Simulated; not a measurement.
# Cl3Au, PBE: a self-consistent calculation at fixed positions

Program: an electronic-structure code (development build), plane waves with its own PAW datasets. The cell is a known structure type with other elements put in, at an estimated volume. It was generated, and needn't be a real material.

## Input

Lengths are in Å, energies in eV and positions fractional. Keys for the starting density, mixing and convergence are left out.

```yaml
crystal:
  lattice:
    - [3.571275, 0.0, 0.0]
    - [-1.785637, 3.092816, 0.0]
    - [0.0, 0.0, 8.745769]
  atoms:
    - { symbol: Cl, position: [0.0, 0.0, 0.0] }
    - { symbol: Cl, position: [0.33333, 0.66667, 0.33333] }
    - { symbol: Cl, position: [0.66667, 0.33333, 0.66667] }
    - { symbol: Au, position: [0.0, 0.0, 0.5] }
kpoints:
  mp_grid: { grid: [6, 6, 2], shift: [0.0, 0.0, 0.0] }
magnetization:
  spin_polarized: false
scf:
  occupations: { method: cold, width: 0.1012 }
  lower_state_search: "off"
hamiltonian:
  pseudopotentials: { kind: paw }
  xc: pbe
basis:
  ecutwfc: 420
```

## Result

- Free energy: -16386.6108 eV per cell, -4096.6527 eV per atom (its zero depends on the PAW datasets)
- Energy extrapolated to zero smearing: -16386.6090 eV per cell
- Valence electrons: 40
- k-points at the start of the run: 14
- Spin: not polarised

Electrons near each atom are the smooth valence density's integral over a sphere (radii in Å: Cl 1.28, Au 1.40). The spheres may overlap, only waves up to 11 Å⁻¹ are summed, and the values aren't ionic charges.

| Atom | Electrons |
|---|---|
| Cl 1 | 5.89 |
| Cl 2 | 6.18 |
| Cl 3 | 6.18 |
| Au 4 | 17.80 |

Long-wave Fourier components of the smooth valence density, as its integral over the cell times exp(-iG·r), in electrons:

| h k l | d, Å | Re | Im |
|---|---|---|---|
| 0 0 1 | 8.746 | -17.6 | 0.00 |
| 0 0 2 | 4.373 | 14.9 | 0.00 |
| 0 1 0 | 3.093 | 12.0 | 0.00 |
| 1 0 0 | 3.093 | 12.0 | 0.00 |
| 1 -1 0 | 3.093 | 12.0 | 0.00 |
| 0 1 1 | 2.916 | -1.50 | 0.00 |
| 0 1 -1 | 2.916 | -11.4 | 0.00 |
| 1 0 1 | 2.916 | -11.4 | 0.00 |
| 1 0 -1 | 2.916 | -1.50 | 0.00 |
| 1 -1 1 | 2.916 | -1.50 | 0.00 |
| 1 -1 -1 | 2.916 | -11.4 | 0.00 |
| 0 0 3 | 2.915 | -1.54 | 0.00 |
| 0 1 2 | 2.525 | 9.72 | 0.00 |
| 0 1 -2 | 2.525 | 17.5 | 0.00 |

This state isn't known to be the ground state.
